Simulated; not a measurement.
# BPrPd3, PBE: a self-consistent calculation at fixed positions

Program: an electronic-structure code (development build), plane waves with its own PAW datasets. The cell is strained, with displaced atoms. It was generated, and needn't be a real material.

## Input

Lengths are in Å, energies in eV and positions fractional. Keys for the starting density, mixing and convergence are left out.

```yaml
crystal:
  lattice:
    - [4.299491, -0.001471, -0.001455]
    - [-0.001471, 4.298327, -0.000734]
    - [-0.001455, -0.000734, 4.298071]
  atoms:
    - { symbol: B, position: [0.523401, 0.488943, 0.419436] }
    - { symbol: Pr, position: [0.037417, 0.016407, 0.025372] }
    - { symbol: Pd, position: [0.008905, 0.539572, 0.490716] }
    - { symbol: Pd, position: [0.494281, 0.081698, 0.495908] }
    - { symbol: Pd, position: [0.454276, 0.548964, 0.004432] }
kpoints:
  mp_grid: { grid: [4, 4, 4], shift: [0.0, 0.0, 0.0] }
magnetization:
  spin_polarized: false
scf:
  occupations: { method: methfessel_paxton, width: 0.0675 }
  lower_state_search: "off"
hamiltonian:
  pseudopotentials: { kind: paw }
  xc: pbe
basis:
  ecutwfc: 420
```

## Result

- Free energy: -28009.2157 eV per cell, -5601.8431 eV per atom (its zero depends on the PAW datasets)
- Energy extrapolated to zero smearing: -28009.2156 eV per cell
- Valence electrons: 70
- k-points at the start of the run: 36
- Spin: not polarised

Electrons near each atom are the smooth valence density's integral over a sphere (radii in Å: B 1.15, Pr 1.40, Pd 1.40). The spheres may overlap, only waves up to 11 Å⁻¹ are summed, and the values aren't ionic charges.

| Atom | Electrons |
|---|---|
| B 1 | 3.77 |
| Pr 2 | 10.54 |
| Pd 3 | 17.51 |
| Pd 4 | 17.69 |
| Pd 5 | 17.69 |

Long-wave Fourier components of the smooth valence density, as its integral over the cell times exp(-iG·r), in electrons:

| h k l | d, Å | Re | Im |
|---|---|---|---|
| 1 0 0 | 4.300 | -7.74 | -7.06 |
| 0 1 0 | 4.298 | -8.94 | -0.18 |
| 0 0 1 | 4.298 | -7.98 | -3.98 |
| 1 -1 0 | 3.041 | -4.85 | -2.97 |
| 1 0 -1 | 3.041 | -4.36 | -3.57 |
| 0 1 -1 | 3.040 | -3.27 | 5.50 |
| 0 1 1 | 3.039 | -3.29 | 6.56 |
| 1 1 0 | 3.039 | -3.17 | 6.74 |
| 1 0 1 | 3.039 | -4.90 | -4.02 |
| 1 -1 -1 | 2.483 | 29.3 | 12.7 |
| 1 -1 1 | 2.482 | 28.8 | 11.5 |
| 1 1 -1 | 2.482 | 30.6 | -8.27 |
| 1 1 1 | 2.480 | 30.6 | -9.54 |
| 2 0 0 | 2.150 | 26.4 | 2.59 |

This state isn't known to be the ground state.
